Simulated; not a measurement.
# TaF3, PBE: a self-consistent calculation at fixed positions

Program: an electronic-structure code (development build), plane waves with its own PAW datasets. The cell is a slab in vacuum. It was generated, and needn't be a real material.

## Input

Lengths are in Å, energies in eV and positions fractional. Keys for the starting density, mixing and convergence are left out.

```yaml
crystal:
  lattice:
    - [3.881057, 0.0, 0.0]
    - [0.042529, -5.448117, 0.0]
    - [0.0, 0.0, 18.32969321]
  atoms:
    - { symbol: Ta, position: [0.004031, 0.866374, 0.47533232] }
    - { symbol: F, position: [0.578, 0.867748, 0.45247797] }
    - { symbol: F, position: [0.98709, 0.647669, 0.54752203] }
    - { symbol: F, position: [0.032666, 0.170604, 0.53535514] }
kpoints:
  mp_grid: { grid: [5, 4, 1], shift: [0.5, 0.0, 0.0] }
magnetization:
  spin_polarized: false
scf:
  occupations: { method: fermi_dirac }
hamiltonian:
  pseudopotentials: { kind: paw }
  xc: pbe
basis:
  ecutwfc: 420
```

## Result

- Free energy: -12355.2316 eV per cell, -3088.8079 eV per atom (its zero depends on the PAW datasets)
- Energy extrapolated to zero smearing: -12355.1623 eV per cell
- Valence electrons: 34
- k-points at the start of the run: 11
- Spin: not polarised

Electrons near each atom are the smooth valence density's integral over a sphere (radii in Å: Ta 1.40, F 0.96). The spheres may overlap, only waves up to 11 Å⁻¹ are summed, and the values aren't ionic charges.

| Atom | Electrons |
|---|---|
| Ta 1 | 12.26 |
| F 2 | 6.90 |
| F 3 | 6.76 |
| F 4 | 6.66 |

Long-wave Fourier components of the smooth valence density, as its integral over the cell times exp(-iG·r), in electrons:

| h k l | d, Å | Re | Im |
|---|---|---|---|
| 0 0 1 | 18.330 | -32.5 | -0.40 |
| 0 0 2 | 9.165 | 28.5 | 0.57 |
| 0 0 3 | 6.110 | -22.7 | -0.47 |
| 0 1 0 | 5.448 | 10.2 | 11.7 |
| 0 1 1 | 5.222 | -7.48 | -13.8 |
| 0 1 -1 | 5.222 | -12.2 | -8.38 |
| 0 1 2 | 4.683 | 4.49 | 14.5 |
| 0 1 -2 | 4.683 | 13.4 | 4.41 |
| 0 0 4 | 4.582 | 15.9 | 0.21 |
| 0 1 3 | 4.066 | -1.60 | -13.8 |
| 0 1 -3 | 4.066 | -13.6 | -0.39 |
| 1 0 0 | 3.881 | 14.9 | 1.78 |
| 1 0 1 | 3.797 | -13.6 | 1.66 |
| 1 0 -1 | 3.797 | -15.3 | -5.03 |

This state isn't known to be the ground state.
